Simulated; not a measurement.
# Al2Ge8Te2, PBE with spin-orbit coupling: a self-consistent calculation at fixed positions

Program: an electronic-structure code (development build), plane waves with its own PAW datasets. The cell is a known structure type with other elements put in, at an estimated volume. It was generated, and needn't be a real material.

## Input

Lengths are in Å, energies in eV and positions fractional. Keys for the starting density, mixing and convergence are left out.

```yaml
crystal:
  lattice:
    - [5.712228, 0.0, 0.0]
    - [0.0, 5.773322, 0.0]
    - [0.0, 0.0, 9.214914]
  atoms:
    - { symbol: Al, position: [0.5, 0.0, 0.5] }
    - { symbol: Ge, position: [0.2, 0.26, 0.125] }
    - { symbol: Ge, position: [0.8, 0.74, 0.125] }
    - { symbol: Ge, position: [0.2, 0.74, 0.875] }
    - { symbol: Ge, position: [0.8, 0.26, 0.875] }
    - { symbol: Al, position: [0.0, 0.0, 0.0] }
    - { symbol: Ge, position: [0.74, 0.8, 0.63] }
    - { symbol: Ge, position: [0.26, 0.2, 0.63] }
    - { symbol: Ge, position: [0.74, 0.2, 0.37] }
    - { symbol: Ge, position: [0.26, 0.8, 0.37] }
    - { symbol: Te, position: [0.0, 0.5, 0.0] }
    - { symbol: Te, position: [0.0, 0.0, 0.5] }
kpoints:
  mp_grid: { grid: [3, 3, 2], shift: [0.5, 0.5, 0.0] }
magnetization:
  noncollinear: true
  spin_orbit: true
scf:
  occupations: { method: gaussian, width: 0.2879 }
hamiltonian:
  pseudopotentials: { kind: paw_fr }
  xc: pbe
basis:
  ecutwfc: 420
```

## Result

- Free energy: -49373.5017 eV per cell, -4114.4585 eV per atom (its zero depends on the PAW datasets)
- Energy extrapolated to zero smearing: -49373.3767 eV per cell
- Valence electrons: 150
- k-points at the start of the run: 8
- Spin: spinor wavefunctions, with every site's spin moment under 0.01 μB

Electrons near each atom are the smooth valence density's integral over a sphere (radii in Å: Al 1.40, Ge 1.40, Te 1.40). The spheres may overlap, only waves up to 11 Å⁻¹ are summed, and the values aren't ionic charges.

| Atom | Electrons |
|---|---|
| Al 1 | 3.35 |
| Ge 2 | 13.35 |
| Ge 3 | 13.35 |
| Ge 4 | 13.35 |
| Ge 5 | 13.35 |
| Al 6 | 3.07 |
| Ge 7 | 13.21 |
| Ge 8 | 13.21 |
| Ge 9 | 13.21 |
| Ge 10 | 13.21 |
| Te 11 | 15.42 |
| Te 12 | 15.03 |

Long-wave Fourier components of the smooth valence density, as its integral over the cell times exp(-iG·r), in electrons:

| h k l | d, Å | Re | Im |
|---|---|---|---|
| 0 0 1 | 9.215 | 1.20 | 0.00 |
| 0 1 0 | 5.773 | 16.2 | 0.00 |
| 1 0 0 | 5.712 | 38.9 | 0.00 |
| 0 1 1 | 4.892 | -37.4 | 0.00 |
| 0 1 -1 | 4.892 | -37.4 | 0.00 |
| 1 0 1 | 4.855 | 15.8 | 0.00 |
| 1 0 -1 | 4.855 | 15.8 | 0.00 |
| 0 0 2 | 4.607 | 24.7 | 0.00 |
| 1 1 0 | 4.061 | -1.74 | 0.00 |
| 1 -1 0 | 4.061 | -1.74 | 0.00 |
| 1 1 1 | 3.716 | -19.8 | -0.86 |
| 1 1 -1 | 3.716 | -19.8 | 0.86 |
| 1 -1 1 | 3.716 | -19.8 | 0.86 |
| 1 -1 -1 | 3.716 | -19.8 | -0.86 |

This state isn't known to be the ground state.
